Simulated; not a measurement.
# Hg2SeCl6, PBE: a self-consistent calculation at fixed positions

Program: an electronic-structure code (development build), plane waves with its own PAW datasets. The cell is a crystal's, with a point defect. It was generated, and needn't be a real material.

## Input

Lengths are in Å, energies in eV and positions fractional. Keys for the starting density, mixing and convergence are left out.

```yaml
crystal:
  lattice:
    - [-0.088264, 4.973416, 4.874127]
    - [4.868335, -0.069997, 4.855859]
    - [4.969421, 5.056235, -0.171083]
  atoms:
    - { symbol: Hg, position: [0.250987, 0.256401, 0.237798] }
    - { symbol: Hg, position: [0.73829, 0.755, 0.749368] }
    - { symbol: Se, position: [0.999103, 0.993701, 0.006039] }
    - { symbol: Cl, position: [0.758146, 0.240667, 0.248142] }
    - { symbol: Cl, position: [0.239644, 0.755903, 0.238849] }
    - { symbol: Cl, position: [0.231152, 0.766622, 0.766333] }
    - { symbol: Cl, position: [0.753153, 0.231617, 0.770948] }
    - { symbol: Cl, position: [0.257491, 0.232525, 0.763187] }
    - { symbol: Cl, position: [0.752505, 0.774626, 0.234132] }
kpoints:
  mp_grid: { grid: [3, 3, 3], shift: [0.0, 0.5, 0.0] }
magnetization:
  spin_polarized: true
scf:
  occupations: { method: fermi_dirac }
hamiltonian:
  pseudopotentials: { kind: paw }
  xc: pbe
total_charge: -1
basis:
  ecutwfc: 420
```

## Result

- Free energy: -39570.3513 eV per cell, -4396.7057 eV per atom (its zero depends on the PAW datasets)
- Energy extrapolated to zero smearing: -39570.2720 eV per cell
- Valence electrons: 99
- k-points at the start of the run: 14
- Spin: collinear, with every site's spin moment under 0.01 μB

Electrons near each atom are the smooth valence density's integral over a sphere (radii in Å: Hg 1.40, Se 1.40, Cl 1.28). The spheres may overlap, only waves up to 11 Å⁻¹ are summed, and the values aren't ionic charges.

| Atom | Electrons |
|---|---|
| Hg 1 | 18.43 |
| Hg 2 | 18.43 |
| Se 3 | 14.96 |
| Cl 4 | 6.17 |
| Cl 5 | 6.17 |
| Cl 6 | 6.20 |
| Cl 7 | 6.16 |
| Cl 8 | 6.17 |
| Cl 9 | 6.20 |

Long-wave Fourier components of the smooth valence density, as its integral over the cell times exp(-iG·r), in electrons:

| h k l | d, Å | Re | Im |
|---|---|---|---|
| 0 0 1 | 5.896 | 18.2 | -0.51 |
| 1 0 0 | 5.768 | 13.9 | 0.08 |
| 0 1 0 | 5.736 | 17.1 | 0.44 |
| 1 1 1 | 5.630 | 15.8 | 0.03 |
| 1 0 1 | 5.048 | -8.89 | -3.19 |
| 0 1 1 | 4.960 | -8.87 | 0.56 |
| 1 1 0 | 4.946 | -8.92 | 2.04 |
| 0 1 -1 | 3.588 | 31.7 | -1.38 |
| 1 0 -1 | 3.571 | 31.3 | 0.45 |
| 1 1 2 | 3.541 | 31.3 | 2.22 |
| 1 -1 0 | 3.535 | 31.2 | 1.14 |
| 2 1 1 | 3.480 | 30.9 | 2.35 |
| 1 2 1 | 3.438 | 31.0 | 2.21 |
| 1 0 2 | 3.072 | 9.80 | -0.81 |

This state isn't known to be the ground state.
